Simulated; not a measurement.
# Ir2Be, PBE +U with spin-orbit coupling: a self-consistent calculation at fixed positions

Program: an electronic-structure code (development build), plane waves with its own PAW datasets. The cell is a known structure type with other elements put in, at an estimated volume. It was generated, and needn't be a real material.

## Input

Lengths are in Å, energies in eV and positions fractional. Keys for the starting density, mixing and convergence are left out.

```yaml
crystal:
  lattice:
    - [0.0, 2.580651, 2.580651]
    - [2.580651, 0.0, 2.580651]
    - [2.580651, 2.580651, 0.0]
  atoms:
    - { symbol: Ir, position: [0.25, 0.25, 0.25], spin: 1, spin_axis: [0.70711, 0.70711, 0.0] }
    - { symbol: Ir, position: [0.75, 0.75, 0.75], spin: 1, spin_axis: [0.70711, 0.70711, 0.0] }
    - { symbol: Be, position: [0.0, 0.0, 0.0] }
kpoints:
  mp_grid: { grid: [6, 6, 6], shift: [0.0, 0.0, 0.0] }
magnetization:
  noncollinear: true
  spin_orbit: true
scf:
  occupations: { method: fermi_dirac }
hamiltonian:
  pseudopotentials: { kind: paw_fr }
  xc: pbe
  hubbard:
    projectors: all-electron-ortho-atomic
    sites: [{ species: Ir, l: d, u: 2.64, j: 0.84 }]
basis:
  ecutwfc: 420
```

## Result

- Free energy: -24023.7899 eV per cell, -8007.9300 eV per atom (its zero depends on the PAW datasets)
- Energy extrapolated to zero smearing: -24023.7670 eV per cell
- Valence electrons: 36
- k-points at the start of the run: 46
- Spin: spinor wavefunctions, with every site's spin moment under 0.01 μB

Electrons near each atom are the smooth valence density's integral over a sphere (radii in Å: Ir 1.40, Be 1.31). The spheres may overlap, only waves up to 11 Å⁻¹ are summed, and the values aren't ionic charges.

| Atom | Electrons |
|---|---|
| Ir 1 | 16.57 |
| Ir 2 | 16.57 |
| Be 3 | 3.80 |

Eigenvalues of the Hubbard occupation matrices (spin and orbital together):

- Ir 1 5d: 0.77 0.77 0.77 0.77 0.77 0.77 0.90 0.90 0.90 0.90
- Ir 2 5d: 0.77 0.77 0.77 0.77 0.77 0.77 0.90 0.90 0.90 0.90

Long-wave Fourier components of the smooth valence density, as its integral over the cell times exp(-iG·r), in electrons:

| h k l | d, Å | Re | Im |
|---|---|---|---|
| 0 0 1 | 2.980 | 0.66 | 0.00 |
| 0 1 0 | 2.980 | 0.66 | 0.00 |
| 1 0 0 | 2.980 | 0.66 | 0.00 |
| 1 1 1 | 2.980 | 0.66 | 0.00 |
| 0 1 1 | 2.581 | -16.4 | 0.00 |
| 1 0 1 | 2.581 | -16.4 | 0.00 |
| 1 1 0 | 2.581 | -16.4 | 0.00 |
| 0 1 -1 | 1.825 | 9.50 | 0.00 |
| 1 0 -1 | 1.825 | 9.50 | 0.00 |
| 1 1 2 | 1.825 | 9.50 | 0.00 |
| 1 2 1 | 1.825 | 9.50 | 0.00 |
| 1 -1 0 | 1.825 | 9.50 | 0.00 |
| 2 1 1 | 1.825 | 9.50 | 0.00 |
| 0 1 2 | 1.556 | -0.13 | 0.00 |

This state isn't known to be the ground state.
